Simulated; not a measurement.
# OsLi, r2SCAN with spin-orbit coupling: a self-consistent calculation at fixed positions

Program: an electronic-structure code (development build), plane waves with its own PAW datasets. The cell is a known structure type with other elements put in, then strained and with its atoms displaced. It was generated, and needn't be a real material.

## Input

Lengths are in Å, energies in eV and positions fractional. Keys for the starting density, mixing and convergence are left out.

```yaml
crystal:
  lattice:
    - [1.332793, 2.255365, -0.011686]
    - [-1.309591, 2.241969, -0.004732]
    - [-0.011543, -0.015733, 4.317295]
  atoms:
    - { symbol: Os, position: [0.003889, 0.093227, 0.983539] }
    - { symbol: Li, position: [0.351761, 0.341048, 0.493257] }
kpoints:
  mp_grid: { grid: [8, 8, 4], shift: [0.5, 0.5, 0.5] }
magnetization:
  noncollinear: true
  spin_orbit: true
scf:
  occupations: { method: methfessel_paxton, width: 0.2489 }
hamiltonian:
  pseudopotentials: { kind: paw_fr }
  xc: r2scan
basis:
  ecutwfc: 500
```

## Result

- Free energy: -11577.6966 eV per cell, -5788.8483 eV per atom (its zero depends on the PAW datasets)
- Energy extrapolated to zero smearing: -11577.6966 eV per cell
- Valence electrons: 19
- k-points at the start of the run: 128
- Spin: spinor wavefunctions, with every site's spin moment under 0.01 μB

Electrons near each atom are the smooth valence density's integral over a sphere (radii in Å: Os 1.40, Li 1.40). The spheres may overlap, only waves up to 11 Å⁻¹ are summed, and the values aren't ionic charges.

| Atom | Electrons |
|---|---|
| Os 1 | 15.10 |
| Li 2 | 3.31 |

Long-wave Fourier components of the smooth valence density, as its integral over the cell times exp(-iG·r), in electrons:

| h k l | d, Å | Re | Im |
|---|---|---|---|
| 0 0 1 | 4.317 | 9.65 | 1.15 |
| 1 0 0 | 2.288 | 5.42 | -1.47 |
| 0 1 0 | 2.268 | 4.38 | -4.85 |
| 1 1 0 | 2.248 | 4.54 | -2.06 |
| 0 0 2 | 2.159 | 7.11 | 1.30 |
| 1 0 -1 | 2.029 | 6.09 | 0.51 |
| 1 0 1 | 2.015 | 5.95 | 1.65 |
| 0 1 1 | 2.009 | 5.27 | -1.06 |
| 0 1 -1 | 2.007 | 4.79 | -2.01 |
| 1 1 -1 | 2.000 | 4.28 | -4.73 |
| 1 1 1 | 1.988 | 4.95 | -3.80 |
| 1 0 -2 | 1.577 | 2.01 | -1.63 |
| 0 1 2 | 1.564 | 2.06 | -2.19 |
| 1 0 2 | 1.564 | 2.15 | -0.57 |

This state isn't known to be the ground state.
